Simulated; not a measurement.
# N2H8F2, a composed functional: a self-consistent calculation at fixed positions

Program: an electronic-structure code (development build), plane waves with its own PAW datasets. The cell matches entry 2107259 of the Crystallography Open Database, at 0.999 times its volume per atom.

## Input

Lengths are in Å, energies in eV and positions fractional. Keys for the starting density, mixing and convergence are left out.

```yaml
crystal:
  lattice:
    - [4.43396283, 0.0, 0.0]
    - [-2.21698141, 3.83992576, 0.0]
    - [0.0, 0.0, 7.15471278]
  atoms:
    - { symbol: "N", position: [0.3333, 0.6667, 0.3735] }
    - { symbol: "N", position: [0.6666, 0.3333, 0.8735] }
    - { symbol: H, position: [0.3333, 0.6667, 0.2308] }
    - { symbol: H, position: [0.6666, 0.3333, 0.7308] }
    - { symbol: H, position: [0.4583, 0.5417, 0.4214] }
    - { symbol: H, position: [0.9166, 0.4583, 0.9214] }
    - { symbol: H, position: [0.4583, 0.9166, 0.4214] }
    - { symbol: H, position: [0.5417, 0.4583, 0.9214] }
    - { symbol: H, position: [0.0834, 0.5417, 0.4214] }
    - { symbol: H, position: [0.5417, 0.0834, 0.9214] }
    - { symbol: F, position: [0.3333, 0.6667, 0.0] }
    - { symbol: F, position: [0.6666, 0.3333, 0.5] }
kpoints:
  mp_grid: { grid: [5, 5, 3], shift: [0.0, 0.0, 0.5] }
magnetization:
  spin_polarized: false
scf:
  occupations: { method: fermi_dirac }
  lower_state_search: "off"
hamiltonian:
  pseudopotentials: { kind: paw }
  xc:
    exchange: { pbe: { weight: 1.0, kappa: 1.089, mu: 0.1093 } }
    correlation: pbe
basis:
  ecutwfc: 420
```

## Result

- Free energy: -2478.7782 eV per cell, -206.5649 eV per atom (its zero depends on the PAW datasets)
- Energy extrapolated to zero smearing: -2478.7782 eV per cell
- Valence electrons: 32
- k-points at the start of the run: 24
- Spin: not polarised

Electrons near each atom are the smooth valence density's integral over a sphere (radii in Å: N 1.02, H 0.66, F 0.96). The spheres may overlap, only waves up to 11 Å⁻¹ are summed, and the values aren't ionic charges.

| Atom | Electrons |
|---|---|
| N 1 | 5.73 |
| N 2 | 5.73 |
| H 3 | 0.94 |
| H 4 | 0.94 |
| H 5 | 0.94 |
| H 6 | 0.94 |
| H 7 | 0.95 |
| H 8 | 0.95 |
| H 9 | 0.95 |
| H 10 | 0.95 |
| F 11 | 6.70 |
| F 12 | 6.70 |

Long-wave Fourier components of the smooth valence density, as its integral over the cell times exp(-iG·r), in electrons:

| h k l | d, Å | Re | Im |
|---|---|---|---|
| 0 1 0 | 3.840 | -12.3 | 0.00 |
| 1 0 0 | 3.840 | -12.3 | 0.00 |
| 1 -1 0 | 3.840 | -12.3 | 0.00 |
| 0 0 2 | 3.577 | 12.8 | 10.6 |
| 0 1 1 | 3.383 | 6.30 | 4.63 |
| 0 1 -1 | 3.383 | -6.30 | 4.63 |
| 1 0 1 | 3.383 | -6.30 | -4.63 |
| 1 0 -1 | 3.383 | 6.30 | -4.62 |
| 1 -1 1 | 3.383 | 6.30 | 4.63 |
| 1 -1 -1 | 3.383 | -6.30 | 4.62 |
| 0 1 2 | 2.618 | -5.09 | -3.89 |
| 0 1 -2 | 2.618 | -5.09 | 3.89 |
| 1 0 2 | 2.618 | -5.09 | -3.89 |
| 1 0 -2 | 2.618 | -5.10 | 3.89 |

This state isn't known to be the ground state.
